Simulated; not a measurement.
# Cu3Na4Te4, revPBE: a self-consistent calculation at fixed positions

Program: an electronic-structure code (development build), plane waves with its own PAW datasets. The cell is a crystal's, with a point defect. It was generated, and needn't be a real material.

## Input

Lengths are in Å, energies in eV and positions fractional. Keys for the starting density, mixing and convergence are left out.

```yaml
crystal:
  lattice:
    - [9.022217, 0.007724, -0.013362]
    - [0.003862, 4.508775, -0.006379]
    - [-0.010845, -0.010355, 7.356606]
  atoms:
    - { symbol: Cu, position: [0.394247, 0.261324, 0.513105] }
    - { symbol: Cu, position: [0.880178, 0.281723, 0.505724] }
    - { symbol: Cu, position: [0.138452, 0.760271, 0.496348] }
    - { symbol: Na, position: [0.12106, 0.221462, 0.166212] }
    - { symbol: Na, position: [0.621069, 0.239617, 0.168995] }
    - { symbol: Na, position: [0.379532, 0.74247, 0.825932] }
    - { symbol: Na, position: [0.891413, 0.763121, 0.849495] }
    - { symbol: Te, position: [0.121381, 0.240413, 0.722754] }
    - { symbol: Te, position: [0.629744, 0.230764, 0.726278] }
    - { symbol: Te, position: [0.379256, 0.755632, 0.285645] }
    - { symbol: Te, position: [0.860084, 0.779119, 0.296421] }
kpoints:
  mp_grid: { grid: [2, 4, 3], shift: [0.0, 0.0, 0.0] }
magnetization:
  spin_polarized: false
scf:
  occupations: { method: fermi_dirac }
  lower_state_search: "off"
hamiltonian:
  pseudopotentials: { kind: paw }
  xc: revpbe
basis:
  ecutwfc: 420
```

## Result

- Free energy: -53790.7065 eV per cell, -4890.0642 eV per atom (its zero depends on the PAW datasets)
- Energy extrapolated to zero smearing: -53790.6351 eV per cell
- Valence electrons: 157
- k-points at the start of the run: 14
- Spin: not polarised

Electrons near each atom are the smooth valence density's integral over a sphere (radii in Å: Cu 1.40, Na 1.40, Te 1.40). The spheres may overlap, only waves up to 11 Å⁻¹ are summed, and the values aren't ionic charges.

| Atom | Electrons |
|---|---|
| Cu 1 | 18.26 |
| Cu 2 | 18.29 |
| Cu 3 | 18.27 |
| Na 4 | 8.20 |
| Na 5 | 8.21 |
| Na 6 | 8.22 |
| Na 7 | 8.19 |
| Te 8 | 14.14 |
| Te 9 | 14.11 |
| Te 10 | 14.12 |
| Te 11 | 14.11 |

Long-wave Fourier components of the smooth valence density, as its integral over the cell times exp(-iG·r), in electrons:

| h k l | d, Å | Re | Im |
|---|---|---|---|
| 1 0 0 | 9.022 | 10.4 | -11.4 |
| 0 0 1 | 7.357 | -49.2 | 2.00 |
| 1 0 -1 | 5.710 | -11.1 | 11.0 |
| 1 0 1 | 5.693 | -8.51 | 12.4 |
| 2 0 0 | 4.511 | 3.19 | 16.0 |
| 0 1 0 | 4.509 | 3.65 | -16.2 |
| 1 1 0 | 4.036 | 14.5 | 10.0 |
| 1 -1 0 | 4.030 | -12.1 | -10.7 |
| 2 0 -1 | 3.851 | -17.5 | -20.1 |
| 0 1 -1 | 3.849 | -18.2 | 15.9 |
| 2 0 1 | 3.841 | 16.9 | -14.8 |
| 0 1 1 | 3.839 | 24.9 | 11.9 |
| 0 0 2 | 3.678 | -6.80 | 1.24 |
| 1 1 -1 | 3.544 | -10.0 | -7.98 |

This state isn't known to be the ground state.
